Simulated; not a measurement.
# Ho2B4Li2, r2SCAN +U: a self-consistent calculation at fixed positions

Program: an electronic-structure code (development build), plane waves with its own PAW datasets. The cell is a known structure type with other elements put in, at an estimated volume. It was generated, and needn't be a real material.

## Input

Lengths are in Å, energies in eV and positions fractional. Keys for the starting density, mixing and convergence are left out.

```yaml
crystal:
  lattice:
    - [3.23337586, 5.60036861, 0.0]
    - [-1.61668793, 2.80018431, 0.0]
    - [0.0, -1.86678658, 5.40670411]
  atoms:
    - { symbol: Ho, position: [0.0, 0.0, 0.0], spin: 4.0 }
    - { symbol: Ho, position: [0.5, 0.0, 0.0], spin: -4.0 }
    - { symbol: B, position: [0.128745, 0.25749, 0.77247] }
    - { symbol: B, position: [0.628745, 0.25749, 0.77247] }
    - { symbol: B, position: [0.371255, 0.74251, 0.22753] }
    - { symbol: B, position: [0.871255, 0.74251, 0.22753] }
    - { symbol: Li, position: [0.25, 0.5, 0.5] }
    - { symbol: Li, position: [0.75, 0.5, 0.5] }
kpoints:
  mp_grid: { grid: [3, 6, 4], shift: [0.0, 0.5, 0.5] }
magnetization:
  spin_polarized: true
scf:
  occupations: { method: gaussian, width: 0.0444 }
hamiltonian:
  pseudopotentials: { kind: paw }
  xc: r2scan
  hubbard:
    projectors: all-electron-ortho-atomic
    sites: [{ species: Ho, l: f, u_eff: 5.07 }]
basis:
  ecutwfc: 500
```

## Result

- Free energy: -23689.7960 eV per cell, -2961.2245 eV per atom (its zero depends on the PAW datasets)
- Energy extrapolated to zero smearing: -23689.7945 eV per cell
- Valence electrons: 60
- k-points at the start of the run: 36
- Spin: collinear
- Total spin moment of the cell: about 0.0 μB

Electrons near each atom are the smooth valence density's integral over a sphere (radii in Å: Ho 1.40, B 1.15, Li 1.40). The spheres may overlap, only waves up to 11 Å⁻¹ are summed, and the values aren't ionic charges. The spin moments are the program's own, from other spheres that don't overlap.

| Atom | Electrons | Spin moment, μB |
|---|---|---|
| Ho 1 | 19.74 | 4.02 |
| Ho 2 | 19.74 | -4.02 |
| B 3 | 2.74 | 0.02 |
| B 4 | 2.74 | -0.02 |
| B 5 | 2.74 | -0.02 |
| B 6 | 2.74 | 0.02 |
| Li 7 | 3.07 | 0.00 |
| Li 8 | 3.07 | 0.00 |

Long-wave Fourier components of the smooth valence density, as its integral over the cell times exp(-iG·r), in electrons:

| h k l | d, Å | Re | Im |
|---|---|---|---|
| 0 0 1 | 5.407 | 32.2 | 0.00 |
| 2 0 0 | 2.759 | 21.3 | 0.00 |
| 0 1 0 | 2.759 | 21.3 | 0.00 |
| 2 1 -1 | 2.759 | 21.3 | 0.00 |
| 0 0 2 | 2.703 | 24.3 | 0.00 |
| 2 0 -1 | 2.647 | 23.7 | 0.00 |
| 0 1 -1 | 2.647 | 23.7 | 0.00 |
| 2 1 0 | 2.647 | 23.7 | 0.00 |
| 2 0 1 | 2.304 | 27.7 | 0.00 |
| 0 1 1 | 2.304 | 27.6 | 0.00 |
| 2 1 -2 | 2.304 | 27.7 | 0.00 |
| 0 1 -2 | 2.120 | 15.9 | 0.00 |
| 2 1 1 | 2.120 | 15.8 | 0.00 |
| 2 0 -2 | 2.120 | 15.8 | 0.00 |

This state isn't known to be the ground state. An open f shell has many self-consistent states, and a run often ends in a higher one.
